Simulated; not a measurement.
# Mn4Co, PBEsol: a self-consistent calculation at fixed positions

Program: an electronic-structure code (development build), plane waves with its own PAW datasets. The cell is a crystal's, with a point defect. It was generated, and needn't be a real material.

## Input

Lengths are in Å, energies in eV and positions fractional. Keys for the starting density, mixing and convergence are left out.

```yaml
crystal:
  lattice:
    - [4.837638, 0.039787, 0.025022]
    - [-2.384363, 4.053558, 0.027611]
    - [0.019798, 0.036658, 3.775153]
  atoms:
    - { symbol: Mn, position: [0.333151, 0.657531, 0.013586] }
    - { symbol: Mn, position: [0.701186, 0.345464, 0.99404] }
    - { symbol: Mn, position: [0.523055, 0.018026, 0.534283] }
    - { symbol: Mn, position: [0.491557, 0.556025, 0.505658] }
    - { symbol: Co, position: [0.996816, 0.971211, 0.012832] }
kpoints:
  mp_grid: { grid: [4, 5, 5], shift: [0.0, 0.0, 0.0] }
magnetization:
  spin_polarized: false
scf:
  occupations: { method: tetrahedron }
  lower_state_search: "off"
hamiltonian:
  pseudopotentials: { kind: paw }
  xc: pbesol
basis:
  ecutwfc: 420
```

## Result

- Free energy: -20562.4277 eV per cell, -4112.4855 eV per atom (its zero depends on the PAW datasets)
- Valence electrons: 77
- k-points at the start of the run: 51
- Spin: not polarised

Electrons near each atom are the smooth valence density's integral over a sphere (radii in Å: Mn 1.40, Co 1.39). The spheres may overlap, only waves up to 11 Å⁻¹ are summed, and the values aren't ionic charges.

| Atom | Electrons |
|---|---|
| Mn 1 | 15.00 |
| Mn 2 | 14.68 |
| Mn 3 | 15.05 |
| Mn 4 | 15.12 |
| Co 5 | 16.24 |

Long-wave Fourier components of the smooth valence density, as its integral over the cell times exp(-iG·r), in electrons:

| h k l | d, Å | Re | Im |
|---|---|---|---|
| 1 0 0 | 4.189 | -19.7 | 2.47 |
| 1 -1 0 | 4.129 | 0.16 | 4.19 |
| 0 1 0 | 4.072 | 1.22 | 5.55 |
| 0 0 1 | 3.775 | 14.1 | 1.27 |
| 1 0 1 | 2.831 | 22.3 | -2.90 |
| 0 1 1 | 2.796 | 1.87 | 0.97 |
| 1 -1 -1 | 2.788 | 1.27 | -2.52 |
| 1 -1 1 | 2.784 | 2.63 | -7.76 |
| 1 0 -1 | 2.778 | 24.7 | 3.35 |
| 0 1 -1 | 2.742 | -0.72 | -1.17 |
| 2 -1 0 | 2.418 | 28.9 | -10.7 |
| 1 1 0 | 2.384 | 27.8 | -0.20 |
| 1 -2 0 | 2.351 | 12.6 | -11.9 |
| 2 0 0 | 2.095 | 15.2 | 1.25 |

This state isn't known to be the ground state.
